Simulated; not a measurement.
# Sn4Ir2, LDA: a self-consistent calculation at fixed positions

Program: an electronic-structure code (development build), plane waves with its own PAW datasets. The cell is a known structure type with other elements put in, at an estimated volume. It was generated, and needn't be a real material.

## Input

Lengths are in Å, energies in eV and positions fractional. Keys for the starting density, mixing and convergence are left out.

```yaml
crystal:
  lattice:
    - [-3.24980213, 3.24980213, 2.86753224]
    - [3.24980213, -3.24980213, 2.86753224]
    - [3.24980213, 3.24980213, -2.86753224]
  atoms:
    - { symbol: Sn, position: [0.6605, 0.1605, 0.821] }
    - { symbol: Sn, position: [0.1605, 0.3395, 0.5] }
    - { symbol: Sn, position: [0.3395, 0.8395, 0.179] }
    - { symbol: Sn, position: [0.8395, 0.6605, 0.5] }
    - { symbol: Ir, position: [0.25, 0.25, 0.0] }
    - { symbol: Ir, position: [0.75, 0.75, 0.0] }
kpoints:
  mp_grid: { grid: [4, 4, 4], shift: [0.0, 0.0, 0.0] }
magnetization:
  spin_polarized: false
scf:
  occupations: { method: fermi_dirac }
  lower_state_search: "off"
hamiltonian:
  pseudopotentials: { kind: paw }
  xc: lda
basis:
  ecutwfc: 420
```

## Result

- Free energy: -46846.2736 eV per cell, -7807.7123 eV per atom (its zero depends on the PAW datasets)
- Energy extrapolated to zero smearing: -46846.2352 eV per cell
- Valence electrons: 90
- k-points at the start of the run: 13
- Spin: not polarised

Electrons near each atom are the smooth valence density's integral over a sphere (radii in Å: Sn 1.40, Ir 1.40). The spheres may overlap, only waves up to 11 Å⁻¹ are summed, and the values aren't ionic charges.

| Atom | Electrons |
|---|---|
| Sn 1 | 12.32 |
| Sn 2 | 12.32 |
| Sn 3 | 12.32 |
| Sn 4 | 12.32 |
| Ir 5 | 16.03 |
| Ir 6 | 16.03 |

Long-wave Fourier components of the smooth valence density, as the integral over the cell of the density times exp(-iG·r), in electrons:

| h k l | d, Å | Re | Im |
|---|---|---|---|
| 0 0 1 | 4.596 | 14.6 | 0.00 |
| 1 -1 0 | 4.596 | 14.6 | 0.00 |
| 1 -1 1 | 3.250 | 6.55 | 0.00 |
| 1 -1 -1 | 3.250 | 6.55 | 0.00 |
| 1 1 -1 | 2.868 | 12.2 | 0.00 |
| 0 1 1 | 2.593 | 21.7 | 0.00 |
| 0 1 -2 | 2.593 | -21.7 | 0.00 |
| 1 0 1 | 2.593 | -21.7 | 0.00 |
| 1 0 -2 | 2.593 | 21.7 | 0.00 |
| 1 -2 0 | 2.593 | -21.7 | 0.00 |
| 1 -2 1 | 2.593 | 21.7 | 0.00 |
| 2 -1 0 | 2.593 | 21.7 | 0.00 |
| 2 -1 -1 | 2.593 | -21.7 | 0.00 |
| 0 2 -1 | 2.433 | -23.2 | 0.00 |

This state isn't known to be the ground state.
